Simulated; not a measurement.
# Cu2F2, r2SCAN: a self-consistent calculation at fixed positions

Program: an electronic-structure code (development build), plane waves with its own PAW datasets. The cell matches entry 9008843 of the Crystallography Open Database, at 0.964 times its volume per atom.

## Input

Lengths are in Å, energies in eV and positions fractional. Keys for the starting density, mixing and convergence are left out.

```yaml
crystal:
  lattice:
    - [0.0, 2.1019195, 2.1019195]
    - [2.1019195, 0.0, 2.1019195]
    - [4.203839, 4.203839, 0.0]
  atoms:
    - { symbol: Cu, position: [0.0, 0.0, 0.0] }
    - { symbol: Cu, position: [0.0, 0.0, 0.5] }
    - { symbol: F, position: [0.25, 0.25, 0.125] }
    - { symbol: F, position: [0.25, 0.25, 0.625] }
kpoints:
  mp_grid: { grid: [7, 7, 4], shift: [0.5, 0.5, 0.0] }
magnetization:
  spin_polarized: true
scf:
  occupations: { method: gaussian, width: 0.0713 }
hamiltonian:
  pseudopotentials: { kind: paw }
  xc: r2scan
basis:
  ecutwfc: 500
```

## Result

- Free energy: -14877.1431 eV per cell, -3719.2858 eV per atom (its zero depends on the PAW datasets)
- Energy extrapolated to zero smearing: -14877.1408 eV per cell
- Valence electrons: 52
- k-points at the start of the run: 60
- Spin: collinear, with every site's spin moment under 0.01 μB

Electrons near each atom are the smooth valence density's integral over a sphere (radii in Å: Cu 1.40, F 0.96). The spheres may overlap, only waves up to 11 Å⁻¹ are summed, and the values aren't ionic charges.

| Atom | Electrons |
|---|---|
| Cu 1 | 20.04 |
| Cu 2 | 20.04 |
| F 3 | 6.93 |
| F 4 | 6.93 |

Long-wave Fourier components of the smooth valence density, as its integral over the cell times exp(-iG·r), in electrons:

| h k l | d, Å | Re | Im |
|---|---|---|---|
| 0 0 2 | 2.427 | 26.4 | -9.46 |
| 0 1 0 | 2.427 | 26.4 | -9.46 |
| 1 0 0 | 2.427 | 26.4 | -9.46 |
| 1 1 2 | 2.427 | 26.4 | 9.46 |
| 0 1 2 | 2.102 | 15.5 | 0.00 |
| 1 0 2 | 2.102 | 15.5 | 0.00 |
| 1 1 0 | 2.102 | 15.5 | 0.00 |
| 0 1 -2 | 1.486 | 22.6 | 0.00 |
| 1 0 -2 | 1.486 | 22.6 | 0.00 |
| 1 1 4 | 1.486 | 22.6 | 0.00 |
| 1 2 2 | 1.486 | 22.6 | 0.00 |
| 1 -1 0 | 1.486 | 22.6 | 0.00 |
| 2 1 2 | 1.486 | 22.6 | 0.00 |
| 0 1 4 | 1.268 | 13.8 | 3.88 |

This state isn't known to be the ground state.
